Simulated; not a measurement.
# Ta, a composed functional: a self-consistent calculation at fixed positions

Program: an electronic-structure code (development build), plane waves with its own PAW datasets. The cell is a known structure type with other elements put in, at an estimated volume. It was generated, and needn't be a real material.

## Input

Lengths are in Å, energies in eV and positions fractional. Keys for the starting density, mixing and convergence are left out.

```yaml
crystal:
  lattice:
    - [-1.662539, 1.662539, 1.662539]
    - [1.662539, -1.662539, 1.662539]
    - [1.662539, 1.662539, -1.662539]
  atoms:
    - { symbol: Ta, position: [0.0, 0.0, 0.0] }
kpoints:
  mp_grid: { grid: [5, 5, 5], shift: [0, 0, 0] }
magnetization:
  spin_polarized: false
scf:
  occupations: { method: gaussian, width: 0.0883 }
hamiltonian:
  pseudopotentials: { kind: paw }
  xc: { exchange: pbe, correlation: pbe, exx: { coeff: 0.411 } }
basis:
  ecutwfc: 420
```

## Result

The hybrid ran on the mesh above. Its free energy and density were then corrected to a 8×8×8 mesh, by adding the change that a PBE run showed between the two meshes.

- Free energy: -9929.1140 eV per cell, -9929.1140 eV per atom (its zero depends on the PAW datasets)
- Valence electrons: 13
- k-points at the start of the run: 10
- Spin: not polarised

Electrons near each atom are the smooth valence density's integral over a sphere (radii in Å: Ta 1.40). The spheres may overlap, only waves up to 11 Å⁻¹ are summed, and the values aren't ionic charges.

| Atom | Electrons |
|---|---|
| Ta 1 | 11.27 |

Long-wave Fourier components of the smooth valence density, as its integral over the cell times exp(-iG·r), in electrons:

| h k l | d, Å | Re | Im |
|---|---|---|---|
| 0 0 1 | 2.351 | 4.56 | 0.00 |
| 0 1 0 | 2.351 | 4.56 | 0.00 |
| 0 1 -1 | 2.351 | 4.56 | 0.00 |
| 1 0 0 | 2.351 | 4.56 | 0.00 |
| 1 0 -1 | 2.351 | 4.56 | 0.00 |
| 1 -1 0 | 2.351 | 4.56 | 0.00 |
| 1 1 -1 | 1.663 | 2.18 | 0.00 |
| 1 -1 1 | 1.663 | 2.18 | 0.00 |
| 1 -1 -1 | 1.663 | 2.18 | 0.00 |
| 0 1 1 | 1.357 | 1.03 | 0.00 |
| 0 1 -2 | 1.357 | 1.03 | 0.00 |
| 0 2 -1 | 1.357 | 1.03 | 0.00 |
| 1 0 1 | 1.357 | 1.03 | 0.00 |
| 1 0 -2 | 1.357 | 1.03 | 0.00 |

A later search on this cell and these settings reached a lower state, so the state above isn't the ground state.
